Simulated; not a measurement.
# MoMnSr2O6, r2SCAN +U: a self-consistent calculation at fixed positions

Program: an electronic-structure code (development build), plane waves with its own PAW datasets. The cell is a known structure type with other elements put in, at an estimated volume. It was generated, and needn't be a real material.

## Input

Lengths are in Å, energies in eV and positions fractional. Keys for the starting density, mixing and convergence are left out.

```yaml
crystal:
  lattice:
    - [0.0, 3.943284, 3.943284]
    - [3.943284, 0.0, 3.943284]
    - [3.943284, 3.943284, 0.0]
  atoms:
    - { symbol: Mo, position: [0.0, 0.0, 0.0] }
    - { symbol: Mn, position: [0.5, 0.5, 0.5] }
    - { symbol: Sr, position: [0.25, 0.25, 0.25] }
    - { symbol: Sr, position: [0.75, 0.75, 0.75] }
    - { symbol: O, position: [0.75, 0.25, 0.25] }
    - { symbol: O, position: [0.25, 0.75, 0.25] }
    - { symbol: O, position: [0.25, 0.75, 0.75] }
    - { symbol: O, position: [0.75, 0.25, 0.75] }
    - { symbol: O, position: [0.25, 0.25, 0.75] }
    - { symbol: O, position: [0.75, 0.75, 0.25] }
kpoints:
  mp_grid: { grid: [4, 4, 4], shift: [0.0, 0.0, 0.0] }
magnetization:
  spin_polarized: true
  magnetic_field: 391.43
scf:
  occupations: { method: fermi_dirac }
hamiltonian:
  pseudopotentials: { kind: paw }
  xc: r2scan
  hubbard:
    projectors: atomic
    sites:
      - { species: Mn, l: d, u_eff: 2.57 }
      - { species: Mo, l: d, u_eff: 0.62 }
basis:
  ecutwfc: 500
```

## Result

- Free energy: -19402.1543 eV per cell, -1940.2154 eV per atom (its zero depends on the PAW datasets)
- Energy extrapolated to zero smearing: -19402.0977 eV per cell
- Valence electrons: 85
- k-points at the start of the run: 8
- Spin: collinear
- Total spin moment of the cell: about 3.9 μB

Electrons near each atom are the smooth valence density's integral over a sphere (radii in Å: Mo 1.40, Mn 1.40, Sr 1.40, O 0.95). The spheres may overlap, only waves up to 11 Å⁻¹ are summed, and the values aren't ionic charges. The spin moments are the program's own, from other spheres that don't overlap.

| Atom | Electrons | Spin moment, μB |
|---|---|---|
| Mo 1 | 13.35 | -0.20 |
| Mn 2 | 15.18 | 3.64 |
| Sr 3 | 8.02 | 0.00 |
| Sr 4 | 8.02 | 0.00 |
| O 5 | 5.77 | 0.01 |
| O 6 | 5.77 | 0.01 |
| O 7 | 5.77 | 0.01 |
| O 8 | 5.77 | 0.01 |
| O 9 | 5.77 | 0.01 |
| O 10 | 5.77 | 0.01 |

Long-wave Fourier components of the smooth valence density, as the integral over the cell of the density times exp(-iG·r), in electrons:

| h k l | d, Å | Re | Im |
|---|---|---|---|
| 0 0 1 | 4.553 | -2.12 | 0.00 |
| 0 1 0 | 4.553 | -2.12 | 0.00 |
| 1 0 0 | 4.553 | -2.12 | 0.00 |
| 1 1 1 | 4.553 | -2.12 | 0.00 |
| 0 1 1 | 3.943 | 19.3 | 0.00 |
| 1 0 1 | 3.943 | 19.3 | 0.00 |
| 1 1 0 | 3.943 | 19.3 | 0.00 |
| 1 2 1 | 2.788 | 16.6 | 0.00 |
| 2 1 1 | 2.788 | 16.6 | 0.00 |
| 0 1 -1 | 2.788 | 16.6 | 0.00 |
| 1 0 -1 | 2.788 | 16.6 | 0.00 |
| 1 1 2 | 2.788 | 16.6 | 0.00 |
| 1 -1 0 | 2.788 | 16.6 | 0.00 |
| 0 1 2 | 2.378 | -3.12 | 0.00 |

This state isn't known to be the ground state.
